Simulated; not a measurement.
# Cr4O6, a composed functional: a self-consistent calculation at fixed positions

Program: an electronic-structure code (development build), plane waves with its own PAW datasets. The cell is strained, with displaced atoms. It was generated, and needn't be a real material.

## Input

Lengths are in Å, energies in eV and positions fractional. Keys for the starting density, mixing and convergence are left out.

```yaml
crystal:
  lattice:
    - [4.886893, -0.001076, 0.009778]
    - [-2.434822, 1.447525, 4.476644]
    - [2.444378, -4.322982, -0.000961]
  atoms:
    - { symbol: Cr, position: [0.340298, 0.02229, 0.341545] }
    - { symbol: Cr, position: [0.099633, 0.505546, 0.190348] }
    - { symbol: Cr, position: [0.669259, 0.941907, 0.635193] }
    - { symbol: Cr, position: [0.938413, 0.578732, 0.805595] }
    - { symbol: O, position: [0.970175, 0.736831, 0.213605] }
    - { symbol: O, position: [0.267028, 0.710242, 0.502094] }
    - { symbol: O, position: [0.595237, 0.736388, 0.919116] }
    - { symbol: O, position: [0.015439, 0.29535, 0.792723] }
    - { symbol: O, position: [0.71152, 0.222167, 0.467144] }
    - { symbol: O, position: [0.461002, 0.259522, 0.030389] }
kpoints:
  mp_grid: { grid: [5, 4, 5], shift: [0.0, 0.5, 0.5] }
magnetization:
  spin_polarized: false
scf:
  occupations: { method: fermi_dirac }
  lower_state_search: "off"
hamiltonian:
  pseudopotentials: { kind: paw }
  xc:
    exchange: { pbe: { weight: 1.0, kappa: 1.081, mu: 0.1057 } }
    correlation: pbe
basis:
  ecutwfc: 420
```

## Result

- Free energy: -16702.7500 eV per cell, -1670.2750 eV per atom (its zero depends on the PAW datasets)
- Energy extrapolated to zero smearing: -16702.5412 eV per cell
- Valence electrons: 92
- k-points at the start of the run: 50
- Spin: not polarised

Electrons near each atom are the smooth valence density's integral over a sphere (radii in Å: Cr 1.40, O 0.95). The spheres may overlap, only waves up to 11 Å⁻¹ are summed, and the values aren't ionic charges.

| Atom | Electrons |
|---|---|
| Cr 1 | 14.18 |
| Cr 2 | 15.72 |
| Cr 3 | 14.19 |
| Cr 4 | 15.58 |
| O 5 | 6.06 |
| O 6 | 5.92 |
| O 7 | 5.66 |
| O 8 | 5.83 |
| O 9 | 5.70 |
| O 10 | 5.56 |

Long-wave Fourier components of the smooth valence density, as its integral over the cell times exp(-iG·r), in electrons:

| h k l | d, Å | Re | Im |
|---|---|---|---|
| 0 1 0 | 4.479 | -2.51 | 8.26 |
| 0 0 1 | 4.112 | -3.48 | -0.41 |
| 1 0 0 | 4.061 | 6.83 | 0.02 |
| 1 -1 1 | 4.054 | -3.80 | 0.41 |
| 0 1 -1 | 3.640 | -16.2 | 1.01 |
| 1 0 1 | 3.598 | -14.1 | 0.66 |
| 1 -1 0 | 3.586 | -26.1 | -0.97 |
| 0 1 1 | 2.649 | -18.8 | -1.79 |
| 1 1 0 | 2.643 | -24.8 | 8.02 |
| 1 -2 1 | 2.634 | -16.7 | -1.25 |
| 1 -1 2 | 2.483 | 20.4 | 1.90 |
| 1 0 -1 | 2.482 | 24.4 | -1.44 |
| 2 -1 1 | 2.443 | 13.6 | -1.56 |
| 0 2 -1 | 2.285 | -2.83 | 3.38 |

This state isn't known to be the ground state.
